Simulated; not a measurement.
# MoHg, PBE: a self-consistent calculation at fixed positions

Program: an electronic-structure code (development build), plane waves with its own PAW datasets. The cell is a known structure type with other elements put in, at an estimated volume. It was generated, and needn't be a real material.

## Input

Lengths are in Å, energies in eV and positions fractional. Keys for the starting density, mixing and convergence are left out.

```yaml
crystal:
  lattice:
    - [3.377523, 0.0, 0.0]
    - [0.0, 3.377523, 0.0]
    - [0.0, 0.0, 3.377523]
  atoms:
    - { symbol: Mo, position: [0.0, 0.0, 0.0] }
    - { symbol: Hg, position: [0.5, 0.5, 0.5] }
kpoints:
  mp_grid: { grid: [5, 5, 5], shift: [0.0, 0.0, 0.0] }
magnetization:
  spin_polarized: false
scf:
  occupations: { method: fermi_dirac }
  lower_state_search: "off"
hamiltonian:
  pseudopotentials: { kind: paw }
  xc: pbe
basis:
  ecutwfc: 420
```

## Result

- Free energy: -18767.7204 eV per cell, -9383.8602 eV per atom (its zero depends on the PAW datasets)
- Energy extrapolated to zero smearing: -18767.6788 eV per cell
- Valence electrons: 34
- k-points at the start of the run: 10
- Spin: not polarised

Electrons near each atom are the smooth valence density's integral over a sphere (radii in Å: Mo 1.40, Hg 1.40). The spheres may overlap, only waves up to 11 Å⁻¹ are summed, and the values aren't ionic charges.

| Atom | Electrons |
|---|---|
| Mo 1 | 12.32 |
| Hg 2 | 18.75 |

Long-wave Fourier components of the smooth valence density, as its integral over the cell times exp(-iG·r), in electrons:

| h k l | d, Å | Re | Im |
|---|---|---|---|
| 0 0 1 | 3.377 | -5.07 | 0.00 |
| 0 1 0 | 3.377 | -5.07 | 0.00 |
| 1 0 0 | 3.377 | -5.07 | 0.00 |
| 0 1 1 | 2.388 | 15.6 | 0.00 |
| 0 1 -1 | 2.388 | 15.6 | 0.00 |
| 1 0 1 | 2.388 | 15.6 | 0.00 |
| 1 0 -1 | 2.388 | 15.6 | 0.00 |
| 1 1 0 | 2.388 | 15.6 | 0.00 |
| 1 -1 0 | 2.388 | 15.6 | 0.00 |
| 1 1 1 | 1.950 | -3.25 | 0.00 |
| 1 1 -1 | 1.950 | -3.25 | 0.00 |
| 1 -1 1 | 1.950 | -3.25 | 0.00 |
| 1 -1 -1 | 1.950 | -3.25 | 0.00 |
| 0 0 2 | 1.689 | 8.84 | 0.00 |

This state isn't known to be the ground state.
